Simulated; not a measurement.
# LuTl3, PBE: a self-consistent calculation at fixed positions

Program: an electronic-structure code (development build), plane waves with its own PAW datasets. The cell is strained, with displaced atoms. It was generated, and needn't be a real material.

## Input

Lengths are in Å, energies in eV and positions fractional. Keys for the starting density, mixing and convergence are left out.

```yaml
crystal:
  lattice:
    - [4.607484, -0.011082, 0.032175]
    - [-0.011082, 4.493457, 0.009651]
    - [0.032175, 0.009651, 4.685881]
  atoms:
    - { symbol: Lu, position: [0.033574, 0.005273, 0.940315] }
    - { symbol: Tl, position: [0.006689, 0.453586, 0.504007] }
    - { symbol: Tl, position: [0.514086, 0.088316, 0.481516] }
    - { symbol: Tl, position: [0.43934, 0.561545, 0.987966] }
kpoints:
  mp_grid: { grid: [4, 4, 4], shift: [0.5, 0.0, 0.5] }
magnetization:
  spin_polarized: false
scf:
  occupations: { method: fermi_dirac }
  lower_state_search: "off"
hamiltonian:
  pseudopotentials: { kind: paw }
  xc: pbe
basis:
  ecutwfc: 420
```

## Result

- Free energy: -49064.0106 eV per cell, -12266.0027 eV per atom (its zero depends on the PAW datasets)
- Energy extrapolated to zero smearing: -49063.9817 eV per cell
- Valence electrons: 64
- k-points at the start of the run: 32
- Spin: not polarised

Electrons near each atom are the smooth valence density's integral over a sphere (radii in Å: Lu 1.40, Tl 1.40). The spheres may overlap, only waves up to 11 Å⁻¹ are summed, and the values aren't ionic charges.

| Atom | Electrons |
|---|---|
| Lu 1 | 22.92 |
| Tl 2 | 11.48 |
| Tl 3 | 11.45 |
| Tl 4 | 11.45 |

Long-wave Fourier components of the smooth valence density, as its integral over the cell times exp(-iG·r), in electrons:

| h k l | d, Å | Re | Im |
|---|---|---|---|
| 0 0 1 | 4.686 | 9.68 | 7.51 |
| 1 0 0 | 4.607 | 11.3 | -7.52 |
| 0 1 0 | 4.493 | 10.7 | -4.82 |
| 1 0 1 | 3.308 | 11.0 | 0.30 |
| 1 0 -1 | 3.263 | 7.55 | -13.6 |
| 0 1 1 | 3.250 | 10.1 | 13.5 |
| 0 1 -1 | 3.236 | 10.9 | 3.18 |
| 1 -1 0 | 3.225 | 9.15 | 1.07 |
| 1 1 0 | 3.209 | 11.5 | -1.77 |
| 1 -1 1 | 2.665 | 30.1 | 8.78 |
| 1 1 1 | 2.663 | 32.7 | 0.80 |
| 1 -1 -1 | 2.648 | 29.2 | -4.29 |
| 1 1 -1 | 2.632 | 28.6 | -12.1 |
| 0 0 2 | 2.343 | 25.3 | 11.5 |

This state isn't known to be the ground state.
